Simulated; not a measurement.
# Sr2Cl3S, PBE: a self-consistent calculation at fixed positions

Program: an electronic-structure code (development build), plane waves with its own PAW datasets. The cell is a crystal's, with a point defect. It was generated, and needn't be a real material.

## Input

Lengths are in Å, energies in eV and positions fractional. Keys for the starting density, mixing and convergence are left out.

```yaml
crystal:
  lattice:
    - [-3.408631, -0.006771, 3.424532]
    - [3.43903, -0.017872, 3.454931]
    - [-0.011102, 6.839407, -0.024643]
  atoms:
    - { symbol: Sr, position: [0.051623, 0.044986, 0.995412] }
    - { symbol: Sr, position: [0.509795, 0.531614, 0.551497] }
    - { symbol: Cl, position: [0.026939, 0.502361, 0.247083] }
    - { symbol: S, position: [0.529665, 0.948216, 0.721896] }
    - { symbol: Cl, position: [0.008989, 0.476419, 0.754003] }
    - { symbol: Cl, position: [0.554451, 0.989619, 0.23421] }
kpoints:
  mp_grid: { grid: [4, 4, 3], shift: [0.0, 0.0, 0.5] }
magnetization:
  spin_polarized: false
scf:
  occupations: { method: fermi_dirac, width: 0.1156 }
hamiltonian:
  pseudopotentials: { kind: paw }
  xc: pbe
total_charge: -1
basis:
  ecutwfc: 420
```

## Result

- Free energy: -11234.6223 eV per cell, -1872.4371 eV per atom (its zero depends on the PAW datasets)
- Energy extrapolated to zero smearing: -11234.6223 eV per cell
- Valence electrons: 48
- k-points at the start of the run: 26
- Spin: not polarised

Electrons near each atom are the smooth valence density's integral over a sphere (radii in Å: Sr 1.40, Cl 1.28, S 1.32). The spheres may overlap, only waves up to 11 Å⁻¹ are summed, and the values aren't ionic charges.

| Atom | Electrons |
|---|---|
| Sr 1 | 8.09 |
| Sr 2 | 8.30 |
| Cl 3 | 6.30 |
| S 4 | 5.56 |
| Cl 5 | 6.36 |
| Cl 6 | 6.30 |

Long-wave Fourier components of the smooth valence density, as its integral over the cell times exp(-iG·r), in electrons:

| h k l | d, Å | Re | Im |
|---|---|---|---|
| 0 0 1 | 6.839 | 0.33 | 1.96 |
| 0 1 0 | 4.875 | -1.10 | 0.55 |
| 1 0 0 | 4.832 | 0.66 | -0.32 |
| 0 1 -1 | 3.983 | 11.7 | -0.30 |
| 0 1 1 | 3.956 | 10.6 | -5.72 |
| 1 0 -1 | 3.951 | 11.7 | -1.20 |
| 1 0 1 | 3.941 | 12.2 | -3.32 |
| 1 1 0 | 3.440 | -6.24 | -3.43 |
| 1 -1 0 | 3.424 | -4.47 | 5.41 |
| 0 0 2 | 3.420 | -6.11 | -4.94 |
| 1 1 -1 | 3.082 | -3.47 | -3.71 |
| 1 -1 1 | 3.066 | -0.16 | 1.73 |
| 1 1 1 | 3.064 | 2.41 | 0.86 |
| 1 -1 -1 | 3.058 | 0.49 | -3.45 |

This state isn't known to be the ground state.
